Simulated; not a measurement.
# Os7Yb4, PBE: a self-consistent calculation at fixed positions

Program: an electronic-structure code (development build), plane waves with its own PAW datasets. The cell is a crystal's, with a point defect. It was generated, and needn't be a real material.

## Input

Lengths are in Å, energies in eV and positions fractional. Keys for the starting density, mixing and convergence are left out.

```yaml
crystal:
  lattice:
    - [5.289328, 0.036095, -0.137372]
    - [-2.613405, 4.634693, 0.004172]
    - [-0.224497, -0.12174, 8.540527]
  atoms:
    - { symbol: Os, position: [0.018707, 0.979037, 0.996796] }
    - { symbol: Os, position: [0.012037, 0.016668, 0.509901] }
    - { symbol: Yb, position: [0.318884, 0.656844, 0.051382] }
    - { symbol: Yb, position: [0.683956, 0.357263, 0.54819] }
    - { symbol: Yb, position: [0.361856, 0.680834, 0.431077] }
    - { symbol: Yb, position: [0.644038, 0.341015, 0.929544] }
    - { symbol: Os, position: [0.831612, 0.676296, 0.25353] }
    - { symbol: Os, position: [0.163087, 0.849955, 0.742809] }
    - { symbol: Os, position: [0.32381, 0.15736, 0.238373] }
    - { symbol: Os, position: [0.845703, 0.144362, 0.254086] }
    - { symbol: Os, position: [0.666481, 0.829795, 0.741173] }
kpoints:
  mp_grid: { grid: [4, 4, 2], shift: [0.0, 0.0, 0.0] }
magnetization:
  spin_polarized: false
scf:
  occupations: { method: fermi_dirac }
  lower_state_search: "off"
hamiltonian:
  pseudopotentials: { kind: paw }
  xc: pbe
basis:
  ecutwfc: 420
```

## Result

- Free energy: -134870.4170 eV per cell, -12260.9470 eV per atom (its zero depends on the PAW datasets)
- Energy extrapolated to zero smearing: -134870.0916 eV per cell
- Valence electrons: 208
- k-points at the start of the run: 20
- Spin: not polarised

Electrons near each atom are the smooth valence density's integral over a sphere (radii in Å: Os 1.40, Yb 1.40). The spheres may overlap, only waves up to 11 Å⁻¹ are summed, and the values aren't ionic charges.

| Atom | Electrons |
|---|---|
| Os 1 | 15.08 |
| Os 2 | 15.05 |
| Yb 3 | 22.19 |
| Yb 4 | 22.20 |
| Yb 5 | 22.22 |
| Yb 6 | 22.16 |
| Os 7 | 15.06 |
| Os 8 | 15.01 |
| Os 9 | 15.10 |
| Os 10 | 15.10 |
| Os 11 | 14.88 |

Long-wave Fourier components of the smooth valence density, as its integral over the cell times exp(-iG·r), in electrons:

| h k l | d, Å | Re | Im |
|---|---|---|---|
| 0 0 1 | 8.529 | -1.34 | -13.8 |
| 0 1 0 | 4.651 | 4.24 | 14.7 |
| 1 0 0 | 4.619 | -9.19 | 8.26 |
| 1 -1 0 | 4.570 | 0.86 | -14.1 |
| 0 0 2 | 4.265 | 20.7 | 3.09 |
| 1 0 -1 | 4.166 | 13.6 | -2.68 |
| 0 1 -1 | 4.132 | 3.49 | -3.65 |
| 1 -1 -1 | 4.082 | -16.9 | 0.46 |
| 0 1 1 | 4.037 | -5.03 | 3.90 |
| 1 -1 1 | 3.977 | 17.8 | -9.49 |
| 1 0 1 | 3.965 | -14.2 | -13.5 |
| 1 0 -2 | 3.230 | -9.27 | -1.25 |
| 0 1 -2 | 3.187 | -25.2 | -4.25 |
| 1 -1 -2 | 3.168 | -11.2 | 5.94 |

This state isn't known to be the ground state.
